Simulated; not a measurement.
# CFH3, r2SCAN: a self-consistent calculation at fixed positions

Program: an electronic-structure code (development build), plane waves with its own PAW datasets. The system is an isolated atom, molecule or cluster in a periodic box.

## Input

Lengths are in Å, energies in eV and positions fractional. Keys for the starting density, mixing and convergence are left out.

```yaml
crystal:
  lattice:
    - [10.19843, 0.0, 0.0]
    - [0.0, 10.048372, 0.0]
    - [0.0, 0.0, 9.826775]
  atoms:
    - { symbol: C, position: [0.543634975, 0.500166132, 0.489129728] }
    - { symbol: F, position: [0.407942883, 0.487415712, 0.529239983] }
    - { symbol: H, position: [0.592057117, 0.502677508, 0.57662847] }
    - { symbol: H, position: [0.563314991, 0.414034905, 0.42337153] }
    - { symbol: H, position: [0.540450237, 0.585965095, 0.440047709] }
kpoints:
  mp_grid: { grid: [1, 1, 1], shift: [0.0, 0.0, 0.0] }
magnetization:
  spin_polarized: false
scf:
  occupations: { method: gaussian, width: 0.028 }
  lower_state_search: "off"
hamiltonian:
  pseudopotentials: { kind: paw }
  xc: r2scan
basis:
  ecutwfc: 500
```

## Result

- Free energy: -1108.7097 eV per cell, -221.7419 eV per atom (its zero depends on the PAW datasets)
- Energy extrapolated to zero smearing: -1108.7097 eV per cell
- Valence electrons: 14
- k-points at the start of the run: 1
- Spin: not polarised

Electrons near each atom are the smooth valence density's integral over a sphere (radii in Å: C 1.06, F 0.96, H 0.66). The spheres may overlap, only waves up to 11 Å⁻¹ are summed, and the values aren't ionic charges.

| Atom | Electrons |
|---|---|
| C 1 | 4.85 |
| F 2 | 6.80 |
| H 3 | 1.02 |
| H 4 | 0.87 |
| H 5 | 1.03 |

Long-wave Fourier components of the smooth valence density, as its integral over the cell times exp(-iG·r), in electrons:

| h k l | d, Å | Re | Im |
|---|---|---|---|
| 1 0 0 | 10.198 | -12.0 | -1.78 |
| 0 1 0 | 10.048 | -13.2 | -0.54 |
| 0 0 1 | 9.827 | -13.1 | 0.70 |
| 1 1 0 | 7.158 | 11.1 | 2.24 |
| 1 -1 0 | 7.158 | 11.6 | 1.40 |
| 1 0 1 | 7.076 | 12.0 | 1.32 |
| 1 0 -1 | 7.076 | 10.4 | 2.27 |
| 0 1 1 | 7.026 | 12.5 | -0.28 |
| 0 1 -1 | 7.026 | 12.4 | 1.28 |
| 1 1 1 | 5.786 | -11.1 | -1.76 |
| 1 1 -1 | 5.786 | -9.59 | -2.67 |
| 1 -1 1 | 5.786 | -11.5 | -0.80 |
| 1 -1 -1 | 5.786 | -10.2 | -2.08 |
| 2 0 0 | 5.099 | 6.95 | 2.53 |

This state isn't known to be the ground state.
